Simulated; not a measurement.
# C3ONAlSH8, r2SCAN: a self-consistent calculation at fixed positions

Program: an electronic-structure code (development build), plane waves with its own PAW datasets. The system is an isolated atom, molecule or cluster in a periodic box.

## Input

Lengths are in Å, energies in eV and positions fractional. Keys for the starting density, mixing and convergence are left out.

```yaml
crystal:
  lattice:
    - [17.435363, 0.0, 0.0]
    - [0.0, 18.658272, 0.0]
    - [0.0, 0.0, 13.490541]
  atoms:
    - { symbol: C, position: [0.623499871, 0.392629192, 0.476929126] }
    - { symbol: C, position: [0.559740188, 0.358819339, 0.448509755] }
    - { symbol: O, position: [0.49278014, 0.402893501, 0.421328864] }
    - { symbol: "N", position: [0.451877335, 0.410273195, 0.50013291] }
    - { symbol: Al, position: [0.4632636, 0.508331855, 0.539002947] }
    - { symbol: C, position: [0.372851934, 0.571943889, 0.528653247] }
    - { symbol: S, position: [0.398101992, 0.658634612, 0.571767854] }
    - { symbol: H, position: [0.624072348, 0.451318115, 0.47992997] }
    - { symbol: H, position: [0.673998494, 0.36332857, 0.499715026] }
    - { symbol: H, position: [0.557532971, 0.304634564, 0.44656992] }
    - { symbol: H, position: [0.398348986, 0.406544853, 0.485547737] }
    - { symbol: H, position: [0.53976919, 0.538481624, 0.5767418] }
    - { symbol: H, position: [0.326001506, 0.553212324, 0.578671136] }
    - { symbol: H, position: [0.35187899, 0.576606131, 0.456607874] }
    - { symbol: H, position: [0.329223501, 0.695365436, 0.553121198] }
kpoints:
  mp_grid: { grid: [1, 1, 1], shift: [0.0, 0.0, 0.0] }
magnetization:
  spin_polarized: false
scf:
  occupations: { method: methfessel_paxton, width: 0.0762 }
  lower_state_search: "off"
hamiltonian:
  pseudopotentials: { kind: paw }
  xc: r2scan
basis:
  ecutwfc: 500
```

## Result

- Free energy: -3277.6590 eV per cell, -218.5106 eV per atom (its zero depends on the PAW datasets)
- Energy extrapolated to zero smearing: -3277.6590 eV per cell
- Valence electrons: 40
- k-points at the start of the run: 1
- Spin: not polarised

Electrons near each atom are the smooth valence density's integral over a sphere (radii in Å: C 1.06, O 0.95, N 1.02, Al 1.40, S 1.32, H 0.66). The spheres may overlap, only waves up to 11 Å⁻¹ are summed, and the values aren't ionic charges.

| Atom | Electrons |
|---|---|
| C 1 | 4.59 |
| C 2 | 4.68 |
| O 3 | 6.11 |
| N 4 | 5.77 |
| Al 5 | 2.57 |
| C 6 | 4.45 |
| S 7 | 5.67 |
| H 8 | 0.86 |
| H 9 | 0.88 |
| H 10 | 0.98 |
| H 11 | 1.10 |
| H 12 | 0.71 |
| H 13 | 0.84 |
| H 14 | 0.94 |
| H 15 | 0.71 |

Long-wave Fourier components of the smooth valence density, as its integral over the cell times exp(-iG·r), in electrons:

| h k l | d, Å | Re | Im |
|---|---|---|---|
| 0 1 0 | 18.658 | -30.0 | -5.29 |
| 1 0 0 | 17.435 | -32.8 | -5.41 |
| 0 0 1 | 13.491 | -36.7 | -0.24 |
| 1 1 0 | 12.739 | 32.9 | 9.97 |
| 1 -1 0 | 12.739 | 16.5 | -1.89 |
| 0 1 1 | 10.932 | 21.5 | 5.72 |
| 0 1 -1 | 10.932 | 33.8 | 4.84 |
| 1 0 1 | 10.670 | 33.3 | 5.76 |
| 1 0 -1 | 10.670 | 26.7 | 3.76 |
| 0 2 0 | 9.329 | 8.18 | 9.48 |
| 1 1 1 | 9.262 | -27.1 | -9.18 |
| 1 1 -1 | 9.262 | -33.3 | -9.55 |
| 1 -1 1 | 9.262 | -22.5 | 0.13 |
| 1 -1 -1 | 9.262 | -7.98 | 4.11 |

This state isn't known to be the ground state.
